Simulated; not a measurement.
# BaAg2S2, PBE: a self-consistent calculation at fixed positions

Program: an electronic-structure code (development build), plane waves with its own PAW datasets. The cell matches entry 1509711 of the Crystallography Open Database, at 1.028 times its volume per atom.

## Input

Lengths are in Å, energies in eV and positions fractional. Keys for the starting density, mixing and convergence are left out.

```yaml
crystal:
  lattice:
    - [4.426443, 0.0, 0.0]
    - [-2.213222, 3.833415, 0.0]
    - [0.0, 0.0, 7.260335]
  atoms:
    - { symbol: Ba, position: [0.0, 0.0, 0.0] }
    - { symbol: Ag, position: [0.3333, 0.6667, 0.6225] }
    - { symbol: Ag, position: [0.6667, 0.3333, 0.3775] }
    - { symbol: S, position: [0.3333, 0.6667, 0.2529] }
    - { symbol: S, position: [0.6667, 0.3333, 0.7471] }
kpoints:
  mp_grid: { grid: [5, 5, 3], shift: [0.0, 0.0, 0.5] }
magnetization:
  spin_polarized: false
scf:
  occupations: { method: fermi_dirac, width: 0.012 }
  lower_state_search: "off"
hamiltonian:
  pseudopotentials: { kind: paw }
  xc: pbe
basis:
  ecutwfc: 420
```

## Result

- Free energy: -22939.2315 eV per cell, -4587.8463 eV per atom (its zero depends on the PAW datasets)
- Energy extrapolated to zero smearing: -22939.2315 eV per cell
- Valence electrons: 60
- k-points at the start of the run: 24
- Spin: not polarised

Electrons near each atom are the smooth valence density's integral over a sphere (radii in Å: Ba 1.40, Ag 1.40, S 1.32). The spheres may overlap, only waves up to 11 Å⁻¹ are summed, and the values aren't ionic charges.

| Atom | Electrons |
|---|---|
| Ba 1 | 7.38 |
| Ag 2 | 17.96 |
| Ag 3 | 17.96 |
| S 4 | 5.30 |
| S 5 | 5.30 |

Long-wave Fourier components of the smooth valence density, as its integral over the cell times exp(-iG·r), in electrons:

| h k l | d, Å | Re | Im |
|---|---|---|---|
| 0 0 1 | 7.260 | -17.4 | 0.00 |
| 0 1 0 | 3.833 | -13.4 | 0.00 |
| 1 0 0 | 3.833 | -13.4 | 0.00 |
| 1 -1 0 | 3.833 | -13.4 | 0.00 |
| 0 0 2 | 3.630 | -1.50 | 0.00 |
| 0 1 1 | 3.390 | 3.08 | 0.00 |
| 0 1 -1 | 3.390 | 25.0 | 0.00 |
| 1 0 1 | 3.390 | 25.0 | 0.00 |
| 1 0 -1 | 3.390 | 3.08 | 0.00 |
| 1 -1 1 | 3.390 | 3.10 | 0.00 |
| 1 -1 -1 | 3.390 | 25.0 | 0.00 |
| 0 1 2 | 2.636 | 24.0 | 0.00 |
| 0 1 -2 | 2.636 | -15.4 | 0.00 |
| 1 0 2 | 2.636 | -15.4 | 0.00 |

This state isn't known to be the ground state.
